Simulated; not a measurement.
# Mo4B8, a composed functional: a self-consistent calculation at fixed positions

Program: an electronic-structure code (development build), plane waves with its own PAW datasets. The cell is a slab in vacuum. It was generated, and needn't be a real material.

## Input

Lengths are in Å, energies in eV and positions fractional. Keys for the starting density, mixing and convergence are left out.

```yaml
crystal:
  lattice:
    - [3.168336, 0.0, 0.0]
    - [-0.081494, 5.252915, 0.0]
    - [0.0, 0.0, 21.58213147]
  atoms:
    - { symbol: Mo, position: [0.986954, 0.232293, 0.39810234] }
    - { symbol: Mo, position: [0.96528, 0.749447, 0.46897647] }
    - { symbol: Mo, position: [0.934606, 0.207466, 0.53922714] }
    - { symbol: Mo, position: [0.890428, 0.66727, 0.60266568] }
    - { symbol: B, position: [0.46489, 0.565149, 0.40051806] }
    - { symbol: B, position: [0.435794, 0.047731, 0.47032958] }
    - { symbol: B, position: [0.435793, 0.550091, 0.53276099] }
    - { symbol: B, position: [0.413598, 0.004479, 0.60615568] }
    - { symbol: B, position: [0.473294, 0.888909, 0.39384433] }
    - { symbol: B, position: [0.477373, 0.388823, 0.46644701] }
    - { symbol: B, position: [0.438382, 0.897131, 0.5318861] }
    - { symbol: B, position: [0.387602, 0.340399, 0.59710321] }
kpoints:
  mp_grid: { grid: [6, 4, 1], shift: [0.0, 0.0, 0.0] }
magnetization:
  spin_polarized: false
scf:
  occupations: { method: fermi_dirac }
  lower_state_search: "off"
hamiltonian:
  pseudopotentials: { kind: paw }
  xc: { exchange: { pbe: 0.26, slater: 0.74 }, correlation: lda }
efield:
  axis: 3
  dipole_correction: true
basis:
  ecutwfc: 420
```

## Result

- Free energy: -20752.8708 eV per cell, -1729.4059 eV per atom (its zero depends on the PAW datasets)
- Energy extrapolated to zero smearing: -20752.7651 eV per cell
- Valence electrons: 80
- k-points at the start of the run: 14
- Spin: not polarised

Electrons near each atom are the smooth valence density's integral over a sphere (radii in Å: Mo 1.40, B 1.15). The spheres may overlap, only waves up to 11 Å⁻¹ are summed, and the values aren't ionic charges.

| Atom | Electrons |
|---|---|
| Mo 1 | 12.74 |
| Mo 2 | 13.28 |
| Mo 3 | 13.36 |
| Mo 4 | 12.82 |
| B 5 | 3.19 |
| B 6 | 3.78 |
| B 7 | 3.64 |
| B 8 | 3.06 |
| B 9 | 3.00 |
| B 10 | 3.59 |
| B 11 | 3.87 |
| B 12 | 3.37 |

Long-wave Fourier components of the smooth valence density, as the integral over the cell of the density times exp(-iG·r), in electrons:

| h k l | d, Å | Re | Im |
|---|---|---|---|
| 0 0 1 | 21.582 | -70.0 | 0.74 |
| 0 0 2 | 10.791 | 45.0 | -1.30 |
| 0 0 3 | 7.194 | -15.8 | 1.56 |
| 0 0 4 | 5.396 | -6.15 | -1.50 |
| 0 1 0 | 5.253 | -0.55 | -0.66 |
| 0 1 1 | 5.104 | -5.69 | -2.12 |
| 0 1 -1 | 5.104 | 5.75 | 2.97 |
| 0 1 2 | 4.723 | 8.93 | 4.03 |
| 0 1 -2 | 4.723 | -6.33 | -3.58 |
| 0 0 5 | 4.316 | 15.1 | 1.18 |
| 0 1 3 | 4.242 | -6.85 | -4.31 |
| 0 1 -3 | 4.242 | 1.18 | 1.98 |
| 0 1 4 | 3.764 | -0.09 | 3.04 |
| 0 1 -4 | 3.764 | 7.86 | 1.27 |

This state isn't known to be the ground state.
